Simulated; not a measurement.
# SrHGeGa, r2SCAN: a self-consistent calculation at fixed positions

Program: an electronic-structure code (development build), plane waves with its own PAW datasets. The cell is strained, with displaced atoms. It was generated, and needn't be a real material.

## Input

Lengths are in Å, energies in eV and positions fractional. Keys for the starting density, mixing and convergence are left out.

```yaml
crystal:
  lattice:
    - [4.136282, -0.004119, -0.06557]
    - [-2.071708, 3.575342, 0.01104]
    - [-0.077171, -0.029552, 5.047218]
  atoms:
    - { symbol: Sr, position: [0.01602, 0.010516, 0.014089] }
    - { symbol: H, position: [0.679974, 0.339152, 0.909506] }
    - { symbol: Ge, position: [0.322171, 0.679729, 0.444961] }
    - { symbol: Ga, position: [0.671202, 0.328557, 0.56154] }
kpoints:
  mp_grid: { grid: [5, 5, 4], shift: [0.0, 0.0, 0.5] }
magnetization:
  spin_polarized: false
scf:
  occupations: { method: fermi_dirac }
  lower_state_search: "off"
hamiltonian:
  pseudopotentials: { kind: paw }
  xc: r2scan
basis:
  ecutwfc: 500
```

## Result

- Free energy: -11666.4377 eV per cell, -2916.6094 eV per atom (its zero depends on the PAW datasets)
- Energy extrapolated to zero smearing: -11666.4365 eV per cell
- Valence electrons: 38
- k-points at the start of the run: 50
- Spin: not polarised

Electrons near each atom are the smooth valence density's integral over a sphere (radii in Å: Sr 1.40, H 0.66, Ge 1.40, Ga 1.40). The spheres may overlap, only waves up to 11 Å⁻¹ are summed, and the values aren't ionic charges.

| Atom | Electrons |
|---|---|
| Sr 1 | 8.10 |
| H 2 | 0.69 |
| Ge 3 | 13.17 |
| Ga 4 | 12.29 |

Long-wave Fourier components of the smooth valence density, as the integral over the cell of the density times exp(-iG·r), in electrons:

| h k l | d, Å | Re | Im |
|---|---|---|---|
| 0 0 1 | 5.045 | -13.8 | -0.06 |
| 1 -1 0 | 3.582 | -7.08 | -0.79 |
| 1 0 0 | 3.575 | -4.26 | -0.75 |
| 0 1 0 | 3.573 | -4.22 | -0.08 |
| 1 0 -1 | 2.963 | 18.6 | 1.65 |
| 1 -1 -1 | 2.950 | 8.69 | -0.36 |
| 0 1 -1 | 2.933 | 5.67 | -0.86 |
| 0 1 1 | 2.900 | 18.0 | -2.42 |
| 1 -1 1 | 2.892 | 19.8 | -1.15 |
| 1 0 1 | 2.873 | 5.63 | 0.17 |
| 0 0 2 | 2.522 | 16.4 | -0.28 |
| 1 0 -2 | 2.094 | -10.7 | -0.30 |
| 1 -1 -2 | 2.083 | 3.50 | 0.84 |
| 0 1 -2 | 2.072 | 5.84 | 0.67 |

This state isn't known to be the ground state.
